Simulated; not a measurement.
# Rh2TbGe2, PBE: a self-consistent calculation at fixed positions

Program: an electronic-structure code (development build), plane waves with its own PAW datasets. The cell matches entry 1537995 of the Crystallography Open Database, at 1.042 times its volume per atom.

## Input

Lengths are in Å, energies in eV and positions fractional. Keys for the starting density, mixing and convergence are left out.

```yaml
crystal:
  lattice:
    - [0.0, 4.170251, 0.0]
    - [4.170251, 0.0, 0.0]
    - [2.085125, 2.085125, -5.220416]
  atoms:
    - { symbol: Rh, position: [0.75, 0.25, 0.5] }
    - { symbol: Rh, position: [0.25, 0.75, 0.5] }
    - { symbol: Tb, position: [0.0, 0.0, 0.0] }
    - { symbol: Ge, position: [0.38, 0.38, 0.24] }
    - { symbol: Ge, position: [0.62, 0.62, 0.76] }
kpoints:
  mp_grid: { grid: [5, 5, 4], shift: [0.0, 0.0, 0.0] }
magnetization:
  spin_polarized: false
scf:
  occupations: { method: fermi_dirac }
  lower_state_search: "off"
hamiltonian:
  pseudopotentials: { kind: paw }
  xc: pbe
basis:
  ecutwfc: 420
```

## Result

- Free energy: -31338.7967 eV per cell, -6267.7593 eV per atom (its zero depends on the PAW datasets)
- Energy extrapolated to zero smearing: -31338.3548 eV per cell
- Valence electrons: 81
- k-points at the start of the run: 33
- Spin: not polarised

Electrons near each atom are the smooth valence density's integral over a sphere (radii in Å: Rh 1.40, Tb 1.40, Ge 1.40). The spheres may overlap, only waves up to 11 Å⁻¹ are summed, and the values aren't ionic charges.

| Atom | Electrons |
|---|---|
| Rh 1 | 16.42 |
| Rh 2 | 16.42 |
| Tb 3 | 16.84 |
| Ge 4 | 13.35 |
| Ge 5 | 13.35 |

Long-wave Fourier components of the smooth valence density, as its integral over the cell times exp(-iG·r), in electrons:

| h k l | d, Å | Re | Im |
|---|---|---|---|
| 0 0 1 | 5.220 | -11.8 | 0.00 |
| 0 1 1 | 3.873 | -2.24 | 0.00 |
| 1 0 1 | 3.873 | -2.24 | 0.00 |
| 0 1 0 | 3.873 | -2.25 | 0.00 |
| 1 0 0 | 3.873 | -2.25 | 0.00 |
| 1 1 1 | 2.949 | 9.48 | 0.00 |
| 1 -1 0 | 2.949 | 9.48 | 0.00 |
| 0 1 2 | 2.672 | 22.0 | 0.00 |
| 0 1 -1 | 2.672 | 22.0 | 0.00 |
| 1 0 2 | 2.672 | 22.0 | 0.00 |
| 1 0 -1 | 2.672 | 22.0 | 0.00 |
| 0 0 2 | 2.610 | 11.3 | 0.00 |
| 1 1 0 | 2.567 | 29.7 | 0.00 |
| 1 1 2 | 2.567 | 29.7 | 0.00 |

This state isn't known to be the ground state.
